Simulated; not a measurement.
# S4Cs2Pd3, r2SCAN: a self-consistent calculation at fixed positions

Program: an electronic-structure code (development build), plane waves with its own PAW datasets. The cell matches entry 1534322 of the Crystallography Open Database, at 1.025 times its volume per atom.

## Input

Lengths are in Å, energies in eV and positions fractional. Keys for the starting density, mixing and convergence are left out.

```yaml
crystal:
  lattice:
    - [3.162341, 0.0, 5.351493]
    - [3.163602, -7.068318, 0.0]
    - [3.164862, 0.0, -5.351493]
  atoms:
    - { symbol: S, position: [0.557, 0.214, 0.22] }
    - { symbol: S, position: [0.229, 0.214, 0.566] }
    - { symbol: S, position: [0.443, 0.786, 0.78] }
    - { symbol: S, position: [0.771, 0.786, 0.434] }
    - { symbol: Cs, position: [0.163, 0.674, 0.163] }
    - { symbol: Cs, position: [0.837, 0.326, 0.837] }
    - { symbol: Pd, position: [0.5, 0.0, 0.5] }
    - { symbol: Pd, position: [0.0, 0.0, 0.5] }
    - { symbol: Pd, position: [0.5, 0.0, 0.0] }
kpoints:
  mp_grid: { grid: [4, 3, 4], shift: [0.0, 0.5, 0.0] }
magnetization:
  spin_polarized: false
scf:
  occupations: { method: gaussian, width: 0.0282 }
  lower_state_search: "off"
hamiltonian:
  pseudopotentials: { kind: paw }
  xc: r2scan
basis:
  ecutwfc: 500
```

## Result

- Free energy: -35960.4257 eV per cell, -3995.6029 eV per atom (its zero depends on the PAW datasets)
- Energy extrapolated to zero smearing: -35960.4257 eV per cell
- Valence electrons: 96
- k-points at the start of the run: 26
- Spin: not polarised

Electrons near each atom are the smooth valence density's integral over a sphere (radii in Å: S 1.32, Cs 1.40, Pd 1.40). The spheres may overlap, only waves up to 11 Å⁻¹ are summed, and the values aren't ionic charges.

| Atom | Electrons |
|---|---|
| S 1 | 5.45 |
| S 2 | 5.45 |
| S 3 | 5.45 |
| S 4 | 5.45 |
| Cs 5 | 6.69 |
| Cs 6 | 6.69 |
| Pd 7 | 17.53 |
| Pd 8 | 17.47 |
| Pd 9 | 17.56 |

Long-wave Fourier components of the smooth valence density, as the integral over the cell of the density times exp(-iG·r), in electrons:

| h k l | d, Å | Re | Im |
|---|---|---|---|
| 0 1 0 | 7.068 | 47.7 | 0.00 |
| 1 0 -1 | 5.351 | -13.2 | 0.00 |
| 0 0 1 | 5.083 | -15.8 | 0.00 |
| 0 1 1 | 5.083 | -15.8 | 0.00 |
| 1 1 0 | 5.082 | -16.5 | 0.00 |
| 1 0 0 | 5.082 | -16.5 | 0.00 |
| 1 1 -1 | 4.267 | -20.6 | 0.00 |
| 1 -1 -1 | 4.267 | -20.6 | 0.00 |
| 0 1 -1 | 3.564 | -18.3 | 0.00 |
| 0 2 1 | 3.564 | -18.3 | 0.00 |
| 1 2 0 | 3.563 | -18.0 | 0.00 |
| 1 -1 0 | 3.563 | -18.0 | 0.00 |
| 0 2 0 | 3.534 | 22.5 | 0.00 |
| 1 1 1 | 3.164 | 5.75 | 0.00 |

This state isn't known to be the ground state.
